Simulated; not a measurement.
# Ga8P7Sb, r2SCAN: a self-consistent calculation at fixed positions

Program: an electronic-structure code (development build), plane waves with its own PAW datasets. The cell is a crystal's, with a point defect. It was generated, and needn't be a real material.

## Input

Lengths are in Å, energies in eV and positions fractional. Keys for the starting density, mixing and convergence are left out.

```yaml
crystal:
  lattice:
    - [1.811514, 3.146901, -0.026506]
    - [-1.820463, 3.152068, -0.021291]
    - [-0.031136, -2.280193, 23.368557]
  atoms:
    - { symbol: Ga, position: [0.114923, 0.120121, 0.375506] }
    - { symbol: P, position: [0.028312, 0.026391, 0.092358] }
    - { symbol: P, position: [0.270231, 0.308735, 0.844224] }
    - { symbol: Ga, position: [0.010688, 0.001196, 0.000142] }
    - { symbol: P, position: [0.640159, 0.658354, 0.96698] }
    - { symbol: Ga, position: [0.254613, 0.22891, 0.749233] }
    - { symbol: Ga, position: [0.518742, 0.487596, 0.500434] }
    - { symbol: Ga, position: [0.621596, 0.637544, 0.877229] }
    - { symbol: Ga, position: [0.709756, 0.714124, 0.121079] }
    - { symbol: P, position: [0.530807, 0.523646, 0.593607] }
    - { symbol: P, position: [0.737208, 0.7347, 0.221599] }
    - { symbol: Ga, position: [0.871888, 0.884157, 0.624326] }
    - { symbol: P, position: [0.452792, 0.459814, 0.342331] }
    - { symbol: P, position: [0.909305, 0.888183, 0.716344] }
    - { symbol: Ga, position: [0.413175, 0.422687, 0.251481] }
    - { symbol: Sb, position: [0.161443, 0.149053, 0.468348] }
kpoints:
  mp_grid: { grid: [6, 6, 1], shift: [0.0, 0.0, 0.0] }
magnetization:
  spin_polarized: true
scf:
  occupations: { method: methfessel_paxton, width: 0.0408 }
hamiltonian:
  pseudopotentials: { kind: paw }
  xc: r2scan
total_charge: -2
basis:
  ecutwfc: 500
```

## Result

- Free energy: -42110.2326 eV per cell, -2631.8895 eV per atom (its zero depends on the PAW datasets)
- Energy extrapolated to zero smearing: -42110.2325 eV per cell
- Valence electrons: 156
- k-points at the start of the run: 20
- Spin: collinear, with every site's spin moment under 0.01 μB

Electrons near each atom are the smooth valence density's integral over a sphere (radii in Å: Ga 1.40, P 1.39, Sb 1.40). The spheres may overlap, only waves up to 11 Å⁻¹ are summed, and the values aren't ionic charges.

| Atom | Electrons |
|---|---|
| Ga 1 | 13.09 |
| P 2 | 5.31 |
| P 3 | 5.17 |
| Ga 4 | 12.87 |
| P 5 | 5.27 |
| Ga 6 | 12.82 |
| Ga 7 | 13.43 |
| Ga 8 | 12.94 |
| Ga 9 | 12.80 |
| P 10 | 5.27 |
| P 11 | 5.14 |
| Ga 12 | 12.94 |
| P 13 | 5.28 |
| P 14 | 5.23 |
| Ga 15 | 12.99 |
| Sb 16 | 14.27 |

Long-wave Fourier components of the smooth valence density, as its integral over the cell times exp(-iG·r), in electrons:

| h k l | d, Å | Re | Im |
|---|---|---|---|
| 0 0 1 | 23.351 | -9.72 | -1.84 |
| 0 0 2 | 11.675 | 10.1 | 3.95 |
| 0 0 3 | 7.784 | -5.95 | -4.95 |
| 0 0 4 | 5.838 | 6.34 | 5.37 |
| 0 0 5 | 4.670 | -7.11 | -7.92 |
| 0 0 6 | 3.892 | -0.10 | 7.42 |
| 0 0 7 | 3.336 | -2.06 | -6.56 |
| 1 1 -1 | 3.148 | -2.87 | 4.74 |
| 0 1 0 | 3.146 | 1.64 | -3.30 |
| 0 1 -1 | 3.139 | 3.29 | 14.3 |
| 1 0 0 | 3.138 | -0.88 | -3.44 |
| 1 0 -1 | 3.133 | 3.47 | 13.1 |
| 1 1 0 | 3.132 | 4.90 | -15.9 |
| 1 1 -2 | 3.108 | -3.39 | -24.6 |

This state isn't known to be the ground state.
